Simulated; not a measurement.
# Si2NdNi2, r2SCAN: a self-consistent calculation at fixed positions

Program: an electronic-structure code (development build), plane waves with its own PAW datasets. The cell is strained, with displaced atoms. It was generated, and needn't be a real material.

## Input

Lengths are in Å, energies in eV and positions fractional. Keys for the starting density, mixing and convergence are left out.

```yaml
crystal:
  lattice:
    - [0.010731, 4.096803, -0.029839]
    - [4.084999, 0.010731, -0.130865]
    - [2.20386, 2.089337, -4.926003]
  atoms:
    - { symbol: Si, position: [0.336836, 0.417819, 0.252886] }
    - { symbol: Si, position: [0.612353, 0.655871, 0.758423] }
    - { symbol: Nd, position: [0.003412, 0.979461, 0.015162] }
    - { symbol: Ni, position: [0.204244, 0.735082, 0.561579] }
    - { symbol: Ni, position: [0.751383, 0.228589, 0.514154] }
kpoints:
  mp_grid: { grid: [5, 5, 4], shift: [0.5, 0.0, 0.0] }
magnetization:
  spin_polarized: false
scf:
  occupations: { method: fermi_dirac, width: 0.111 }
  lower_state_search: standard
hamiltonian:
  pseudopotentials: { kind: paw }
  xc: r2scan
basis:
  ecutwfc: 500
```

## Result

- Free energy: -20314.4774 eV per cell, -4062.8955 eV per atom (its zero depends on the PAW datasets)
- Energy extrapolated to zero smearing: -20314.2586 eV per cell
- Valence electrons: 58
- k-points at the start of the run: 51
- Spin: not polarised

Electrons near each atom are the smooth valence density's integral over a sphere (radii in Å: Si 1.40, Nd 1.40, Ni 1.38). The spheres may overlap, only waves up to 11 Å⁻¹ are summed, and the values aren't ionic charges.

| Atom | Electrons |
|---|---|
| Si 1 | 3.60 |
| Si 2 | 3.89 |
| Nd 3 | 11.56 |
| Ni 4 | 17.85 |
| Ni 5 | 17.92 |

Long-wave Fourier components of the smooth valence density, as its integral over the cell times exp(-iG·r), in electrons:

| h k l | d, Å | Re | Im |
|---|---|---|---|
| 0 0 1 | 4.838 | -20.7 | 6.54 |
| 0 1 1 | 3.848 | 0.90 | 1.65 |
| 1 0 1 | 3.792 | 5.54 | -1.37 |
| 1 0 0 | 3.753 | 10.4 | 0.04 |
| 0 1 0 | 3.675 | 6.21 | 1.75 |
| 1 1 1 | 2.897 | -18.7 | -0.58 |
| 1 -1 0 | 2.884 | -18.6 | -0.81 |
| 0 1 2 | 2.613 | 13.7 | -3.44 |
| 1 0 2 | 2.552 | 2.20 | 0.23 |
| 1 1 2 | 2.549 | 29.2 | -5.86 |
| 1 0 -1 | 2.517 | -0.96 | -2.17 |
| 1 -1 -1 | 2.516 | 27.6 | 5.76 |
| 0 1 -1 | 2.454 | 8.20 | 2.01 |
| 1 -1 1 | 2.440 | 28.4 | -6.24 |

This state isn't known to be the ground state.
